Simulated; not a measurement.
# Ga2Ni4, r2SCAN: a self-consistent calculation at fixed positions

Program: an electronic-structure code (development build), plane waves with its own PAW datasets. The cell is a known structure type with other elements put in, at an estimated volume. It was generated, and needn't be a real material.

## Input

Lengths are in Å, energies in eV and positions fractional. Keys for the starting density, mixing and convergence are left out.

```yaml
crystal:
  lattice:
    - [3.139525, 0.0, 0.0]
    - [0.0, 4.287126, 0.0]
    - [0.0, 0.0, 5.093438]
  atoms:
    - { symbol: Ga, position: [0.0, 0.0, 0.0] }
    - { symbol: Ga, position: [0.5, 0.5, 0.5] }
    - { symbol: Ni, position: [0.0, 0.22, 0.36] }
    - { symbol: Ni, position: [0.5, 0.28, 0.86] }
    - { symbol: Ni, position: [0.0, 0.78, 0.64] }
    - { symbol: Ni, position: [0.5, 0.72, 0.14] }
kpoints:
  mp_grid: { grid: [6, 4, 4], shift: [0.5, 0.0, 0.0] }
magnetization:
  spin_polarized: false
scf:
  occupations: { method: fermi_dirac }
  lower_state_search: "off"
hamiltonian:
  pseudopotentials: { kind: paw }
  xc: r2scan
basis:
  ecutwfc: 500
```

## Result

- Free energy: -30956.9243 eV per cell, -5159.4874 eV per atom (its zero depends on the PAW datasets)
- Energy extrapolated to zero smearing: -30956.8814 eV per cell
- Valence electrons: 98
- k-points at the start of the run: 27
- Spin: not polarised

Electrons near each atom are the smooth valence density's integral over a sphere (radii in Å: Ga 1.40, Ni 1.38). The spheres may overlap, only waves up to 11 Å⁻¹ are summed, and the values aren't ionic charges.

| Atom | Electrons |
|---|---|
| Ga 1 | 13.92 |
| Ga 2 | 13.92 |
| Ni 3 | 18.33 |
| Ni 4 | 18.33 |
| Ni 5 | 18.33 |
| Ni 6 | 18.33 |

Long-wave Fourier components of the smooth valence density, as its integral over the cell times exp(-iG·r), in electrons:

| h k l | d, Å | Re | Im |
|---|---|---|---|
| 0 1 1 | 3.280 | 12.3 | 0.00 |
| 0 1 -1 | 3.280 | 12.3 | 0.00 |
| 1 0 1 | 2.673 | -15.7 | 0.00 |
| 1 0 -1 | 2.673 | -15.7 | 0.00 |
| 0 0 2 | 2.547 | 7.12 | 0.00 |
| 1 1 0 | 2.533 | 25.7 | 0.00 |
| 1 -1 0 | 2.533 | 25.7 | 0.00 |
| 1 1 1 | 2.268 | -35.1 | 0.00 |
| 1 1 -1 | 2.268 | 35.1 | 0.00 |
| 1 -1 1 | 2.268 | 35.1 | 0.00 |
| 1 -1 -1 | 2.268 | -35.1 | 0.00 |
| 0 1 2 | 2.189 | 43.5 | 0.00 |
| 0 1 -2 | 2.189 | -43.5 | 0.00 |
| 0 2 0 | 2.144 | -26.7 | 0.00 |

This state isn't known to be the ground state.
